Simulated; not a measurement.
# Ba2BeOsO6, r2SCAN: a self-consistent calculation at fixed positions

Program: an electronic-structure code (development build), plane waves with its own PAW datasets. The cell is a slab in vacuum. It was generated, and needn't be a real material.

## Input

Lengths are in Å, energies in eV and positions fractional. Keys for the starting density, mixing and convergence are left out.

```yaml
crystal:
  lattice:
    - [5.694695, 0.0, 0.0]
    - [0.032588, -5.761357, 0.0]
    - [0.0, 0.0, 19.32827309]
  atoms:
    - { symbol: Ba, position: [0.888125, 0.619074, 0.45280416] }
    - { symbol: Ba, position: [0.372466, 0.116396, 0.45123655] }
    - { symbol: Be, position: [0.884345, 0.113061, 0.55875805] }
    - { symbol: Os, position: [0.371398, 0.622518, 0.55382545] }
    - { symbol: O, position: [0.873316, 0.113357, 0.43977028] }
    - { symbol: O, position: [0.130701, 0.866166, 0.55705584] }
    - { symbol: O, position: [0.384019, 0.606372, 0.45950068] }
    - { symbol: O, position: [0.612355, 0.392425, 0.55657471] }
    - { symbol: O, position: [0.629654, 0.848774, 0.55638582] }
    - { symbol: O, position: [0.161982, 0.37636, 0.56022972] }
kpoints:
  mp_grid: { grid: [3, 3, 1], shift: [0.5, 0.0, 0.0] }
magnetization:
  spin_polarized: false
scf:
  occupations: { method: fermi_dirac }
  lower_state_search: "off"
hamiltonian:
  pseudopotentials: { kind: paw }
  xc: r2scan
efield:
  axis: 3
  dipole_correction: true
basis:
  ecutwfc: 500
```

## Result

- Free energy: -26830.9019 eV per cell, -2683.0902 eV per atom (its zero depends on the PAW datasets)
- Energy extrapolated to zero smearing: -26830.7517 eV per cell
- Valence electrons: 74
- k-points at the start of the run: 5
- Spin: not polarised

Electrons near each atom are the smooth valence density's integral over a sphere (radii in Å: Ba 1.40, Be 1.31, Os 1.40, O 0.95). The spheres may overlap, only waves up to 11 Å⁻¹ are summed, and the values aren't ionic charges.

| Atom | Electrons |
|---|---|
| Ba 1 | 7.35 |
| Ba 2 | 7.34 |
| Be 3 | 1.15 |
| Os 4 | 15.63 |
| O 5 | 5.52 |
| O 6 | 5.65 |
| O 7 | 5.74 |
| O 8 | 5.65 |
| O 9 | 5.62 |
| O 10 | 5.67 |

Long-wave Fourier components of the smooth valence density, as its integral over the cell times exp(-iG·r), in electrons:

| h k l | d, Å | Re | Im |
|---|---|---|---|
| 0 0 1 | 19.328 | -68.9 | 5.03 |
| 0 0 2 | 9.664 | 54.6 | -9.20 |
| 0 0 3 | 6.443 | -34.7 | 11.8 |
| 0 1 0 | 5.761 | -9.80 | 9.45 |
| 1 0 0 | 5.695 | -9.18 | -9.85 |
| 0 1 1 | 5.521 | 5.61 | -13.0 |
| 0 1 -1 | 5.521 | 13.0 | -5.03 |
| 1 0 1 | 5.463 | 12.6 | 5.64 |
| 1 0 -1 | 5.463 | 4.96 | 13.0 |
| 0 1 2 | 4.949 | -1.26 | 14.9 |
| 0 1 -2 | 4.949 | -14.6 | 0.67 |
| 1 0 2 | 4.906 | -14.4 | -1.17 |
| 1 0 -2 | 4.906 | -0.75 | -14.3 |
| 0 0 4 | 4.832 | 13.2 | -12.5 |

This state isn't known to be the ground state.
